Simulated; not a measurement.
# Ru2O2I2, PBE with spin-orbit coupling: a self-consistent calculation at fixed positions

Program: an electronic-structure code (development build), plane waves with its own PAW datasets. The cell is a known structure type with other elements put in, at an estimated volume. It was generated, and needn't be a real material.

## Input

Lengths are in Å, energies in eV and positions fractional. Keys for the starting density, mixing and convergence are left out.

```yaml
crystal:
  lattice:
    - [3.66028863, 0.0, 0.0]
    - [0.0, 3.66028863, 0.0]
    - [0.0, 0.0, 8.34290286]
  atoms:
    - { symbol: Ru, position: [0.0, 0.5, 0.132], spin: 2, spin_axis: [0.0, 0.0, 1.0] }
    - { symbol: Ru, position: [0.5, 0.0, 0.868], spin: -2, spin_axis: [0.0, 0.0, 1.0] }
    - { symbol: O, position: [0.0, 0.0, 0.0] }
    - { symbol: O, position: [0.5, 0.5, 0.0] }
    - { symbol: I, position: [0.0, 0.5, 0.667] }
    - { symbol: I, position: [0.5, 0.0, 0.333] }
kpoints:
  mp_grid: { grid: [5, 5, 2], shift: [0.5, 0.5, 0.0] }
magnetization:
  noncollinear: true
  spin_orbit: true
scf:
  occupations: { method: fermi_dirac, width: 0.0669 }
hamiltonian:
  pseudopotentials: { kind: paw_fr }
  xc: pbe
basis:
  ecutwfc: 420
```

## Result

- Free energy: -27921.5684 eV per cell, -4653.5947 eV per atom (its zero depends on the PAW datasets)
- Energy extrapolated to zero smearing: -27921.5288 eV per cell
- Valence electrons: 78
- k-points at the start of the run: 12
- Spin: spinor wavefunctions
- Total spin moment of the cell: about (0.0, 0.0, 0.0) μB

Electrons near each atom are the smooth valence density's integral over a sphere (radii in Å: Ru 1.40, O 0.95, I 1.40). The spheres may overlap, only waves up to 11 Å⁻¹ are summed, and the values aren't ionic charges. The spin moments are the program's own, under a smooth weight round each atom that overlaps its neighbours', so an atom can show some of a neighbour's spin and they needn't add up to the total.

| Atom | Electrons | Spin moment (x, y, z), μB |
|---|---|---|
| Ru 1 | 14.90 | 0.00, 0.00, 1.12 |
| Ru 2 | 14.90 | 0.00, 0.00, -1.12 |
| O 3 | 5.60 | 0.00, 0.00, 0.00 |
| O 4 | 5.60 | 0.00, 0.00, 0.00 |
| I 5 | 15.05 | 0.00, 0.00, -0.08 |
| I 6 | 15.05 | 0.00, 0.00, 0.08 |

Long-wave Fourier components of the smooth valence density, as its integral over the cell times exp(-iG·r), in electrons:

| h k l | d, Å | Re | Im |
|---|---|---|---|
| 0 0 1 | 8.343 | 15.9 | 0.00 |
| 0 0 2 | 4.171 | -4.66 | 0.00 |
| 0 1 1 | 3.352 | 0.00 | -3.66 |
| 0 1 -1 | 3.352 | 0.00 | 3.66 |
| 1 0 1 | 3.352 | 0.00 | 3.66 |
| 1 0 -1 | 3.352 | 0.00 | -3.66 |
| 0 0 3 | 2.781 | 13.0 | 0.00 |
| 0 1 2 | 2.751 | 0.00 | 33.6 |
| 0 1 -2 | 2.751 | 0.00 | -33.6 |
| 1 0 2 | 2.751 | 0.00 | -33.6 |
| 1 0 -2 | 2.751 | 0.00 | 33.6 |
| 1 1 0 | 2.588 | -26.4 | 0.00 |
| 1 -1 0 | 2.588 | -26.4 | 0.00 |
| 1 1 1 | 2.472 | 5.26 | 0.00 |

A later search on this cell and these settings reached a state 1.3 meV per atom lower, so the state above isn't the ground state.
